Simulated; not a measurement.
# Cr2Cl4, PBE +U: a self-consistent calculation at fixed positions

Program: an electronic-structure code (development build), plane waves with its own PAW datasets. The cell is a known structure type with other elements put in, at an estimated volume. It was generated, and needn't be a real material.

## Input

Lengths are in Å, energies in eV and positions fractional. Keys for the starting density, mixing and convergence are left out.

```yaml
crystal:
  lattice:
    - [5.9898266, 0.0, 0.0]
    - [0.0, 5.9898266, 0.0]
    - [0.0, 0.0, 3.93742256]
  atoms:
    - { symbol: Cr, position: [0.0, 0.0, 0.0], spin: 4.0 }
    - { symbol: Cr, position: [0.5, 0.5, 0.5], spin: 4.0 }
    - { symbol: Cl, position: [0.304, 0.304, 0.0] }
    - { symbol: Cl, position: [0.696, 0.696, 0.0] }
    - { symbol: Cl, position: [0.804, 0.196, 0.5] }
    - { symbol: Cl, position: [0.196, 0.804, 0.5] }
kpoints:
  mp_grid: { grid: [3, 3, 5], shift: [0.5, 0.5, 0.5] }
magnetization:
  spin_polarized: true
scf:
  occupations: { method: gaussian, width: 0.0255 }
hamiltonian:
  pseudopotentials: { kind: paw }
  xc: pbe
  hubbard:
    projectors: all-electron-ortho-atomic
    sites: [{ species: Cr, l: d, u_eff: 4.32 }]
basis:
  ecutwfc: 420
```

## Result

- Free energy: -11075.9298 eV per cell, -1845.9883 eV per atom (its zero depends on the PAW datasets)
- Energy extrapolated to zero smearing: -11075.9298 eV per cell
- Valence electrons: 56
- k-points at the start of the run: 9
- Spin: collinear
- Total spin moment of the cell: about 8.0 μB

Electrons near each atom are the smooth valence density's integral over a sphere (radii in Å: Cr 1.40, Cl 1.28). The spheres may overlap, only waves up to 11 Å⁻¹ are summed, and the values aren't ionic charges. The spin moments are the program's own, from other spheres that don't overlap.

| Atom | Electrons | Spin moment, μB |
|---|---|---|
| Cr 1 | 12.75 | 3.62 |
| Cr 2 | 12.75 | 3.62 |
| Cl 3 | 6.25 | -0.04 |
| Cl 4 | 6.25 | -0.04 |
| Cl 5 | 6.25 | -0.04 |
| Cl 6 | 6.25 | -0.04 |

Long-wave Fourier components of the smooth valence density, as the integral over the cell of the density times exp(-iG·r), in electrons:

| h k l | d, Å | Re | Im |
|---|---|---|---|
| 1 1 0 | 4.235 | 24.1 | 0.00 |
| 1 -1 0 | 4.235 | 24.1 | 0.00 |
| 0 1 1 | 3.290 | 14.3 | 0.00 |
| 0 1 -1 | 3.290 | 14.3 | 0.00 |
| 1 0 1 | 3.290 | 14.3 | 0.00 |
| 1 0 -1 | 3.290 | 14.3 | 0.00 |
| 0 2 0 | 2.995 | 7.78 | 0.00 |
| 2 0 0 | 2.995 | 7.78 | 0.00 |
| 1 1 1 | 2.884 | -11.9 | 0.00 |
| 1 1 -1 | 2.884 | -11.9 | 0.00 |
| 1 -1 1 | 2.884 | 11.9 | 0.00 |
| 1 -1 -1 | 2.884 | 11.9 | 0.00 |
| 1 2 0 | 2.679 | 6.87 | 0.00 |
| 1 -2 0 | 2.679 | -6.87 | 0.00 |

This state isn't known to be the ground state.
